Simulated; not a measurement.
# Li2PbMg, r2SCAN: a self-consistent calculation at fixed positions

Program: an electronic-structure code (development build), plane waves with its own PAW datasets. The cell is a crystal's, with a point defect. It was generated, and needn't be a real material.

## Input

Lengths are in Å, energies in eV and positions fractional. Keys for the starting density, mixing and convergence are left out.

```yaml
crystal:
  lattice:
    - [-0.000319, 3.260892, 3.282242]
    - [3.257805, 0.010119, 3.271805]
    - [3.298931, 3.29158, -0.031007]
  atoms:
    - { symbol: Li, position: [0.966446, 0.053431, 0.000476] }
    - { symbol: Pb, position: [0.499217, 0.511657, 0.512851] }
    - { symbol: Li, position: [0.303241, 0.247283, 0.210686] }
    - { symbol: Mg, position: [0.784024, 0.721881, 0.748177] }
kpoints:
  mp_grid: { grid: [5, 5, 5], shift: [0.5, 0.5, 0.5] }
magnetization:
  spin_polarized: false
scf:
  occupations: { method: fermi_dirac }
  lower_state_search: "off"
hamiltonian:
  pseudopotentials: { kind: paw }
  xc: r2scan
basis:
  ecutwfc: 500
```

## Result

- Free energy: -14258.4556 eV per cell, -3564.6139 eV per atom (its zero depends on the PAW datasets)
- Energy extrapolated to zero smearing: -14258.4505 eV per cell
- Valence electrons: 30
- k-points at the start of the run: 63
- Spin: not polarised

Electrons near each atom are the smooth valence density's integral over a sphere (radii in Å: Li 1.40, Pb 1.40, Mg 1.40). The spheres may overlap, only waves up to 11 Å⁻¹ are summed, and the values aren't ionic charges.

| Atom | Electrons |
|---|---|
| Li 1 | 2.65 |
| Pb 2 | 12.34 |
| Li 3 | 2.80 |
| Mg 4 | 9.05 |

Long-wave Fourier components of the smooth valence density, as the integral over the cell of the density times exp(-iG·r), in electrons:

| h k l | d, Å | Re | Im |
|---|---|---|---|
| 0 0 1 | 3.828 | -6.89 | 6.53 |
| 1 0 0 | 3.780 | -6.37 | 6.02 |
| 1 1 1 | 3.780 | -7.22 | -4.56 |
| 0 1 0 | 3.764 | -8.68 | 5.53 |
| 1 1 0 | 3.292 | 0.95 | 0.08 |
| 0 1 1 | 3.278 | 0.84 | -3.82 |
| 1 0 1 | 3.271 | 0.94 | 1.44 |
| 1 0 -1 | 2.338 | 14.4 | -1.47 |
| 1 1 2 | 2.330 | 14.6 | -1.24 |
| 0 1 -1 | 2.328 | 14.6 | 0.18 |
| 2 1 1 | 2.313 | 14.3 | -2.73 |
| 1 2 1 | 2.308 | 14.3 | -1.03 |
| 1 -1 0 | 2.301 | 13.8 | -1.67 |
| 1 1 -1 | 1.996 | -3.17 | 4.25 |

This state isn't known to be the ground state.
